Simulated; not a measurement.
# In3Rh3Ce3, PBE: a self-consistent calculation at fixed positions

Program: an electronic-structure code (development build), plane waves with its own PAW datasets. The cell is a known structure type with other elements put in, at an estimated volume. It was generated, and needn't be a real material.

## Input

Lengths are in Å, energies in eV and positions fractional. Keys for the starting density, mixing and convergence are left out.

```yaml
crystal:
  lattice:
    - [3.80455582, 6.5896794, 0.0]
    - [-3.80455582, 6.5896794, 0.0]
    - [0.0, 0.0, 4.02803699]
  atoms:
    - { symbol: In, position: [0.74758, 0.25242, 0.0] }
    - { symbol: In, position: [0.25242, 0.0, 0.0] }
    - { symbol: In, position: [0.0, 0.74758, 0.0] }
    - { symbol: Rh, position: [0.0, 0.0, 0.5] }
    - { symbol: Rh, position: [0.3333, 0.3334, 0.0] }
    - { symbol: Rh, position: [0.6667, 0.6666, 0.0] }
    - { symbol: Ce, position: [0.40915, 0.59085, 0.5] }
    - { symbol: Ce, position: [0.59085, 0.0, 0.5] }
    - { symbol: Ce, position: [0.0, 0.40915, 0.5] }
kpoints:
  mp_grid: { grid: [3, 3, 5], shift: [0.0, 0.0, 0.0] }
magnetization:
  spin_polarized: true
scf:
  occupations: { method: fermi_dirac }
hamiltonian:
  pseudopotentials: { kind: paw }
  xc: pbe
basis:
  ecutwfc: 420
```

## Result

- Free energy: -55735.4562 eV per cell, -6192.8285 eV per atom (its zero depends on the PAW datasets)
- Energy extrapolated to zero smearing: -55735.1803 eV per cell
- Valence electrons: 126
- k-points at the start of the run: 12
- Spin: collinear, with every site's spin moment under 0.01 μB

Electrons near each atom are the smooth valence density's integral over a sphere (radii in Å: In 1.40, Rh 1.40, Ce 1.40). The spheres may overlap, only waves up to 11 Å⁻¹ are summed, and the values aren't ionic charges.

| Atom | Electrons |
|---|---|
| In 1 | 11.61 |
| In 2 | 11.61 |
| In 3 | 11.61 |
| Rh 4 | 16.29 |
| Rh 5 | 16.24 |
| Rh 6 | 16.24 |
| Ce 7 | 9.35 |
| Ce 8 | 9.35 |
| Ce 9 | 9.35 |

Long-wave Fourier components of the smooth valence density, as its integral over the cell times exp(-iG·r), in electrons:

| h k l | d, Å | Re | Im |
|---|---|---|---|
| 0 1 0 | 6.590 | 4.50 | 0.00 |
| 1 0 0 | 6.590 | 4.52 | 0.00 |
| 1 1 0 | 6.590 | 4.52 | 0.00 |
| 0 0 1 | 4.028 | 20.9 | 0.00 |
| 1 2 0 | 3.805 | 20.6 | -5.72 |
| 1 -1 0 | 3.805 | 20.6 | -5.72 |
| 2 1 0 | 3.805 | 20.6 | 5.72 |
| 0 1 1 | 3.437 | -11.9 | 0.00 |
| 0 1 -1 | 3.437 | -11.9 | 0.00 |
| 1 0 1 | 3.437 | -11.9 | 0.00 |
| 1 0 -1 | 3.437 | -11.9 | 0.00 |
| 1 1 1 | 3.437 | -11.9 | 0.00 |
| 1 1 -1 | 3.437 | -11.9 | 0.00 |
| 0 2 0 | 3.295 | 1.55 | 0.00 |

This state isn't known to be the ground state. An open f shell has many self-consistent states, and a run often ends in a higher one.
